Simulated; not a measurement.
# Rb2Pt3Be4, a composed functional: a self-consistent calculation at fixed positions

Program: an electronic-structure code (development build), plane waves with its own PAW datasets. The cell is a known structure type with other elements put in, at an estimated volume. It was generated, and needn't be a real material.

## Input

Lengths are in Å, energies in eV and positions fractional. Keys for the starting density, mixing and convergence are left out.

```yaml
crystal:
  lattice:
    - [-2.953969, 5.011115, 0.0]
    - [2.953969, 0.0, 6.148323]
    - [2.953969, 5.011115, 0.0]
  atoms:
    - { symbol: Rb, position: [0.343, 0.686, 0.657] }
    - { symbol: Rb, position: [0.657, 0.314, 0.343] }
    - { symbol: Pt, position: [0.0, 0.0, 0.0] }
    - { symbol: Be, position: [0.29, 0.24, 0.05] }
    - { symbol: Be, position: [0.95, 0.24, 0.71] }
    - { symbol: Be, position: [0.71, 0.76, 0.95] }
    - { symbol: Be, position: [0.05, 0.76, 0.29] }
    - { symbol: Pt, position: [0.0, 0.0, 0.5] }
    - { symbol: Pt, position: [0.5, 0.0, 0.0] }
kpoints:
  mp_grid: { grid: [2, 2, 2], shift: [0, 0, 0] }
magnetization:
  spin_polarized: false
scf:
  occupations: { method: fermi_dirac }
hamiltonian:
  pseudopotentials: { kind: paw }
  xc:
    exchange: pbe
    correlation: pbe
    exx: { coeff: 0.488, omega: 0.168 }
basis:
  ecutwfc: 420
```

## Result

The hybrid ran on the mesh above. Its free energy and density were then corrected to a 4×3×4 mesh, by adding the change that a PBE run showed between the two meshes.

- Free energy: -44497.1911 eV per cell, -4944.1323 eV per atom (its zero depends on the PAW datasets)
- Valence electrons: 80
- k-points at the start of the run: 5
- Spin: not polarised

Electrons near each atom are the smooth valence density's integral over a sphere (radii in Å: Rb 1.40, Pt 1.40, Be 1.31). The spheres may overlap, only waves up to 11 Å⁻¹ are summed, and the values aren't ionic charges.

| Atom | Electrons |
|---|---|
| Rb 1 | 7.52 |
| Rb 2 | 7.52 |
| Pt 3 | 17.17 |
| Be 4 | 2.04 |
| Be 5 | 2.04 |
| Be 6 | 2.04 |
| Be 7 | 2.04 |
| Pt 8 | 17.19 |
| Pt 9 | 17.19 |

Long-wave Fourier components of the smooth valence density, as its integral over the cell times exp(-iG·r), in electrons:

| h k l | d, Å | Re | Im |
|---|---|---|---|
| 0 1 0 | 6.148 | 42.6 | 0.00 |
| 1 0 1 | 5.011 | -4.50 | 0.00 |
| 1 0 0 | 4.703 | 9.23 | 0.00 |
| 1 -1 0 | 4.703 | 9.23 | 0.00 |
| 0 0 1 | 4.703 | 9.23 | 0.00 |
| 0 1 1 | 4.703 | 9.23 | 0.00 |
| 1 1 1 | 3.884 | -17.6 | 0.00 |
| 1 -1 1 | 3.884 | -17.6 | 0.00 |
| 1 1 0 | 3.192 | 19.7 | 0.00 |
| 1 -2 0 | 3.192 | 19.7 | 0.00 |
| 0 1 -1 | 3.192 | 19.7 | 0.00 |
| 0 2 1 | 3.192 | 19.7 | 0.00 |
| 0 2 0 | 3.074 | 25.0 | 0.00 |
| 1 -1 -1 | 2.954 | -1.00 | 0.00 |

This state isn't known to be the ground state.
